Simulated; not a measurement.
# SrBi2O6, PBE: a self-consistent calculation at fixed positions

Program: an electronic-structure code (development build), plane waves with its own PAW datasets. The cell is strained, with displaced atoms. It was generated, and needn't be a real material.

## Input

Lengths are in Å, energies in eV and positions fractional. Keys for the starting density, mixing and convergence are left out.

```yaml
crystal:
  lattice:
    - [2.83928, 4.886412, -0.016182]
    - [-2.756401, 4.838562, -0.046556]
    - [0.029274, -0.03491, 5.418427]
  atoms:
    - { symbol: Sr, position: [0.005565, 0.980832, 0.998618] }
    - { symbol: Bi, position: [0.334247, 0.341138, 0.480914] }
    - { symbol: Bi, position: [0.66489, 0.642655, 0.482073] }
    - { symbol: O, position: [0.626699, 0.368688, 0.263625] }
    - { symbol: O, position: [0.970401, 0.650668, 0.295639] }
    - { symbol: O, position: [0.380674, 0.981509, 0.280729] }
    - { symbol: O, position: [0.976016, 0.41676, 0.718159] }
    - { symbol: O, position: [0.390481, 0.633434, 0.714885] }
    - { symbol: O, position: [0.607419, 0.001704, 0.749276] }
kpoints:
  mp_grid: { grid: [4, 4, 4], shift: [0.5, 0.0, 0.0] }
magnetization:
  spin_polarized: false
scf:
  occupations: { method: fermi_dirac, width: 0.0703 }
  lower_state_search: "off"
hamiltonian:
  pseudopotentials: { kind: paw }
  xc: pbe
basis:
  ecutwfc: 420
```

## Result

- Free energy: -31738.1647 eV per cell, -3526.4627 eV per atom (its zero depends on the PAW datasets)
- Energy extrapolated to zero smearing: -31738.1644 eV per cell
- Valence electrons: 76
- k-points at the start of the run: 32
- Spin: not polarised

Electrons near each atom are the smooth valence density's integral over a sphere (radii in Å: Sr 1.40, Bi 1.40, O 0.95). The spheres may overlap, only waves up to 11 Å⁻¹ are summed, and the values aren't ionic charges.

| Atom | Electrons |
|---|---|
| Sr 1 | 7.98 |
| Bi 2 | 12.92 |
| Bi 3 | 13.39 |
| O 4 | 5.70 |
| O 5 | 5.68 |
| O 6 | 5.64 |
| O 7 | 5.62 |
| O 8 | 5.66 |
| O 9 | 5.52 |

Long-wave Fourier components of the smooth valence density, as its integral over the cell times exp(-iG·r), in electrons:

| h k l | d, Å | Re | Im |
|---|---|---|---|
| 0 0 1 | 5.418 | -21.3 | -2.41 |
| 1 0 0 | 4.886 | -9.86 | 1.71 |
| 1 1 0 | 4.862 | -7.19 | -0.87 |
| 0 1 0 | 4.814 | -10.3 | 2.52 |
| 1 1 -1 | 3.642 | 13.6 | 1.68 |
| 1 0 1 | 3.634 | 14.6 | 1.10 |
| 0 1 -1 | 3.627 | 18.4 | -0.14 |
| 1 0 -1 | 3.623 | 14.0 | -0.18 |
| 1 1 1 | 3.595 | 14.1 | 1.07 |
| 0 1 1 | 3.570 | 17.3 | 0.01 |
| 2 1 0 | 2.826 | 6.01 | 1.15 |
| 1 -1 0 | 2.797 | 5.91 | -3.68 |
| 1 2 0 | 2.784 | 8.31 | 1.55 |
| 0 0 2 | 2.709 | -5.46 | 4.35 |

This state isn't known to be the ground state.
